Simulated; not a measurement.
# Ag4As4, r2SCAN: a self-consistent calculation at fixed positions

Program: an electronic-structure code (development build), plane waves with its own PAW datasets. The cell is a known structure type with other elements put in, then strained and with its atoms displaced. It was generated, and needn't be a real material.

## Input

Lengths are in Å, energies in eV and positions fractional. Keys for the starting density, mixing and convergence are left out.

```yaml
crystal:
  lattice:
    - [6.522232, 0.020871, -0.010032]
    - [0.018553, 5.840264, 0.009662]
    - [-0.00538, 0.005829, 3.554037]
  atoms:
    - { symbol: Ag, position: [0.158669, 0.988131, 0.233136] }
    - { symbol: Ag, position: [0.779742, 0.955906, 0.677146] }
    - { symbol: Ag, position: [0.736717, 0.518478, 0.731118] }
    - { symbol: Ag, position: [0.306976, 0.475307, 0.241538] }
    - { symbol: As, position: [0.593264, 0.169069, 0.224771] }
    - { symbol: As, position: [0.3971, 0.833249, 0.789809] }
    - { symbol: As, position: [0.053799, 0.301172, 0.74608] }
    - { symbol: As, position: [0.916286, 0.717384, 0.274112] }
kpoints:
  mp_grid: { grid: [3, 3, 5], shift: [0.5, 0.5, 0.0] }
magnetization:
  spin_polarized: false
scf:
  occupations: { method: gaussian, width: 0.0265 }
  lower_state_search: "off"
hamiltonian:
  pseudopotentials: { kind: paw }
  xc: r2scan
basis:
  ecutwfc: 500
```

## Result

- Free energy: -49868.2425 eV per cell, -6233.5303 eV per atom (its zero depends on the PAW datasets)
- Energy extrapolated to zero smearing: -49868.2423 eV per cell
- Valence electrons: 136
- k-points at the start of the run: 23
- Spin: not polarised

Electrons near each atom are the smooth valence density's integral over a sphere (radii in Å: Ag 1.40, As 1.40). The spheres may overlap, only waves up to 11 Å⁻¹ are summed, and the values aren't ionic charges.

| Atom | Electrons |
|---|---|
| Ag 1 | 18.52 |
| Ag 2 | 18.70 |
| Ag 3 | 18.43 |
| Ag 4 | 18.17 |
| As 5 | 14.17 |
| As 6 | 14.15 |
| As 7 | 14.20 |
| As 8 | 14.80 |

Long-wave Fourier components of the smooth valence density, as its integral over the cell times exp(-iG·r), in electrons:

| h k l | d, Å | Re | Im |
|---|---|---|---|
| 1 0 0 | 6.522 | 7.48 | 5.10 |
| 0 1 0 | 5.840 | 5.77 | 5.51 |
| 1 1 0 | 4.365 | -2.65 | 2.27 |
| 1 -1 0 | 4.337 | 6.94 | -1.63 |
| 0 0 1 | 3.554 | -3.09 | -1.58 |
| 2 0 0 | 3.261 | -20.6 | 2.29 |
| 1 0 -1 | 3.125 | 21.6 | -10.3 |
| 1 0 1 | 3.117 | -32.3 | -10.2 |
| 0 1 1 | 3.041 | -4.26 | -4.97 |
| 0 1 -1 | 3.032 | 2.56 | 0.54 |
| 0 2 0 | 2.920 | 19.4 | 11.4 |
| 2 1 0 | 2.855 | -23.9 | -19.1 |
| 2 -1 0 | 2.840 | 33.6 | -5.29 |
| 1 1 1 | 2.756 | 39.3 | -15.9 |

This state isn't known to be the ground state.
